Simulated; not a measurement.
# Pt4Hg2N6, r2SCAN: a self-consistent calculation at fixed positions

Program: an electronic-structure code (development build), plane waves with its own PAW datasets. The cell is a known structure type with other elements put in, at an estimated volume. It was generated, and needn't be a real material.

## Input

Lengths are in Å, energies in eV and positions fractional. Keys for the starting density, mixing and convergence are left out.

```yaml
crystal:
  lattice:
    - [6.181909, 0.0, 0.0]
    - [0.0, 6.181909, 0.0]
    - [0.0, 0.0, 4.455312]
  atoms:
    - { symbol: Pt, position: [0.0, 0.0, 0.0] }
    - { symbol: Pt, position: [0.5, 0.0, 0.0] }
    - { symbol: Pt, position: [0.0, 0.5, 0.0] }
    - { symbol: Pt, position: [0.5, 0.5, 0.0] }
    - { symbol: Hg, position: [0.33333, 0.66667, 0.3507] }
    - { symbol: Hg, position: [0.66667, 0.33333, 0.6493] }
    - { symbol: "N", position: [0.8196, 0.1804, 0.2492] }
    - { symbol: "N", position: [0.8196, 0.6392, 0.2492] }
    - { symbol: "N", position: [0.3608, 0.1804, 0.2492] }
    - { symbol: "N", position: [0.1804, 0.8196, 0.7508] }
    - { symbol: "N", position: [0.6392, 0.8196, 0.7508] }
    - { symbol: "N", position: [0.1804, 0.3608, 0.7508] }
kpoints:
  mp_grid: { grid: [3, 3, 4], shift: [0.5, 0.5, 0.5] }
magnetization:
  spin_polarized: false
scf:
  occupations: { method: fermi_dirac }
  lower_state_search: "off"
hamiltonian:
  pseudopotentials: { kind: paw }
  xc: r2scan
basis:
  ecutwfc: 500
```

## Result

- Free energy: -80086.6695 eV per cell, -6673.8891 eV per atom (its zero depends on the PAW datasets)
- Energy extrapolated to zero smearing: -80086.5772 eV per cell
- Valence electrons: 142
- k-points at the start of the run: 12
- Spin: not polarised

Electrons near each atom are the smooth valence density's integral over a sphere (radii in Å: Pt 1.40, Hg 1.40, N 1.02). The spheres may overlap, only waves up to 11 Å⁻¹ are summed, and the values aren't ionic charges.

| Atom | Electrons |
|---|---|
| Pt 1 | 17.10 |
| Pt 2 | 17.74 |
| Pt 3 | 17.74 |
| Pt 4 | 17.83 |
| Hg 5 | 19.10 |
| Hg 6 | 19.10 |
| N 7 | 4.66 |
| N 8 | 4.74 |
| N 9 | 4.74 |
| N 10 | 4.66 |
| N 11 | 4.74 |
| N 12 | 4.74 |

Long-wave Fourier components of the smooth valence density, as its integral over the cell times exp(-iG·r), in electrons:

| h k l | d, Å | Re | Im |
|---|---|---|---|
| 0 1 0 | 6.182 | -15.8 | 0.00 |
| 1 0 0 | 6.182 | -15.8 | 0.00 |
| 0 0 1 | 4.455 | 37.2 | 0.00 |
| 1 1 0 | 4.371 | 23.7 | 0.00 |
| 1 -1 0 | 4.371 | -13.6 | 0.00 |
| 0 1 1 | 3.614 | 20.3 | 0.00 |
| 0 1 -1 | 3.614 | -3.82 | 0.00 |
| 1 0 1 | 3.614 | -3.82 | 0.00 |
| 1 0 -1 | 3.614 | 20.3 | 0.00 |
| 1 1 1 | 3.120 | -14.9 | 0.00 |
| 1 1 -1 | 3.120 | -14.9 | 0.00 |
| 1 -1 1 | 3.120 | 18.5 | 0.00 |
| 1 -1 -1 | 3.120 | -3.55 | 0.00 |
| 0 2 0 | 3.091 | 21.5 | 0.00 |

This state isn't known to be the ground state.
